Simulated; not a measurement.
# CdO, PBE +U with spin-orbit coupling: a self-consistent calculation at fixed positions

Program: an electronic-structure code (development build), plane waves with its own PAW datasets. The cell is strained, with displaced atoms. It was generated, and needn't be a real material.

## Input

Lengths are in Å, energies in eV and positions fractional. Keys for the starting density, mixing and convergence are left out.

```yaml
crystal:
  lattice:
    - [-0.042882, 2.346474, 2.352969]
    - [2.330981, -0.038256, 2.348342]
    - [2.313218, 2.324084, -0.020493]
  atoms:
    - { symbol: Cd, position: [0.985053, 0.019679, 0.04048] }
    - { symbol: O, position: [0.501255, 0.467932, 0.513039] }
kpoints:
  mp_grid: { grid: [7, 7, 7], shift: [0.5, 0.0, 0.0] }
magnetization:
  noncollinear: true
  spin_orbit: true
scf:
  occupations: { method: gaussian, width: 0.2187 }
hamiltonian:
  pseudopotentials: { kind: paw_fr }
  xc: pbe
  hubbard:
    projectors: all-electron-ortho-atomic
    sites: [{ species: Cd, l: d, u_eff: 6.66 }]
basis:
  ecutwfc: 420
```

## Result

- Free energy: -8823.9768 eV per cell, -4411.9884 eV per atom (its zero depends on the PAW datasets)
- Energy extrapolated to zero smearing: -8823.9766 eV per cell
- Valence electrons: 26
- k-points at the start of the run: 172
- Spin: spinor wavefunctions, with every site's spin moment under 0.01 μB

Electrons near each atom are the smooth valence density's integral over a sphere (radii in Å: Cd 1.40, O 0.95). The spheres may overlap, only waves up to 11 Å⁻¹ are summed, and the values aren't ionic charges.

| Atom | Electrons |
|---|---|
| Cd 1 | 18.76 |
| O 2 | 5.61 |

Eigenvalues of the Hubbard occupation matrices (spin and orbital together):

- Cd 1 4d: 1.00 1.00 1.00 1.00 1.00 1.00 1.00 1.00 1.00 1.00

Long-wave Fourier components of the smooth valence density, as its integral over the cell times exp(-iG·r), in electrons:

| h k l | d, Å | Re | Im |
|---|---|---|---|
| 1 0 0 | 2.744 | 8.37 | 1.22 |
| 0 1 0 | 2.736 | 8.40 | -2.40 |
| 0 0 1 | 2.709 | 7.96 | -2.81 |
| 1 1 1 | 2.678 | 7.82 | -3.94 |
| 1 1 0 | 2.361 | 14.8 | 0.37 |
| 1 0 1 | 2.354 | 14.6 | -2.11 |
| 0 1 1 | 2.343 | 13.9 | -3.66 |
| 1 -1 0 | 1.682 | 9.30 | 1.11 |
| 0 1 -1 | 1.673 | 9.26 | 1.56 |
| 1 0 -1 | 1.672 | 8.98 | 2.62 |
| 2 1 1 | 1.661 | 9.17 | -1.12 |
| 1 2 1 | 1.654 | 8.56 | -2.14 |
| 1 1 2 | 1.639 | 8.10 | -3.51 |
| 1 -1 1 | 1.431 | 3.85 | 0.25 |

This state isn't known to be the ground state.
